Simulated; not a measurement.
# I2Na2F4Te4, PBE with spin-orbit coupling: a self-consistent calculation at fixed positions

Program: an electronic-structure code (development build), plane waves with its own PAW datasets. The cell is a known structure type with other elements put in, then strained and with its atoms displaced. It was generated, and needn't be a real material.

## Input

Lengths are in Å, energies in eV and positions fractional. Keys for the starting density, mixing and convergence are left out.

```yaml
crystal:
  lattice:
    - [4.285929, 4.56929, 0.124743]
    - [3.967948, -4.266383, -0.054835]
    - [-0.074161, -0.181474, -8.335594]
  atoms:
    - { symbol: I, position: [0.549224, 0.44581, 0.760738] }
    - { symbol: I, position: [0.462526, 0.551158, 0.261489] }
    - { symbol: Na, position: [0.01189, 0.006815, 9.7e-05] }
    - { symbol: Na, position: [0.955792, 0.032111, 0.477286] }
    - { symbol: F, position: [0.688467, 0.289774, 0.945847] }
    - { symbol: F, position: [0.334556, 0.681908, 0.474554] }
    - { symbol: F, position: [0.308625, 0.684675, 0.04854] }
    - { symbol: F, position: [0.686687, 0.345215, 0.554197] }
    - { symbol: Te, position: [0.250937, 0.125419, 0.767426] }
    - { symbol: Te, position: [0.759882, 0.845673, 0.25339] }
    - { symbol: Te, position: [0.156242, 0.213019, 0.276283] }
    - { symbol: Te, position: [0.83141, 0.739374, 0.765838] }
kpoints:
  mp_grid: { grid: [3, 3, 2], shift: [0.0, 0.0, 0.5] }
magnetization:
  noncollinear: true
  spin_orbit: true
scf:
  occupations: { method: fermi_dirac }
hamiltonian:
  pseudopotentials: { kind: paw_fr }
  xc: pbe
basis:
  ecutwfc: 420
```

## Result

- Free energy: -49157.4294 eV per cell, -4096.4525 eV per atom (its zero depends on the PAW datasets)
- Energy extrapolated to zero smearing: -49157.3015 eV per cell
- Valence electrons: 144
- k-points at the start of the run: 9
- Spin: spinor wavefunctions, with every site's spin moment under 0.01 μB

Electrons near each atom are the smooth valence density's integral over a sphere (radii in Å: I 1.40, Na 1.40, F 0.96, Te 1.40). The spheres may overlap, only waves up to 11 Å⁻¹ are summed, and the values aren't ionic charges.

| Atom | Electrons |
|---|---|
| I 1 | 15.39 |
| I 2 | 15.15 |
| Na 3 | 8.59 |
| Na 4 | 8.77 |
| F 5 | 6.69 |
| F 6 | 6.63 |
| F 7 | 6.63 |
| F 8 | 6.67 |
| Te 9 | 14.20 |
| Te 10 | 14.31 |
| Te 11 | 14.24 |
| Te 12 | 14.33 |

Long-wave Fourier components of the smooth valence density, as its integral over the cell times exp(-iG·r), in electrons:

| h k l | d, Å | Re | Im |
|---|---|---|---|
| 0 0 1 | 8.329 | 0.10 | 0.18 |
| 1 0 0 | 6.246 | -7.74 | 3.38 |
| 0 1 0 | 5.812 | -2.35 | -0.05 |
| 1 0 -1 | 5.098 | 10.6 | 1.69 |
| 1 0 1 | 4.902 | -8.63 | -4.11 |
| 0 1 1 | 4.804 | 12.1 | -1.84 |
| 0 1 -1 | 4.730 | -6.76 | 5.20 |
| 1 -1 0 | 4.406 | 59.1 | -1.88 |
| 0 0 2 | 4.165 | -35.4 | 13.2 |
| 1 1 0 | 4.119 | 27.2 | -6.41 |
| 1 -1 -1 | 3.963 | -44.7 | -0.94 |
| 1 -1 1 | 3.830 | 40.9 | -11.3 |
| 1 1 -1 | 3.714 | -1.15 | 3.80 |
| 1 1 1 | 3.670 | 0.03 | 0.77 |

This state isn't known to be the ground state.
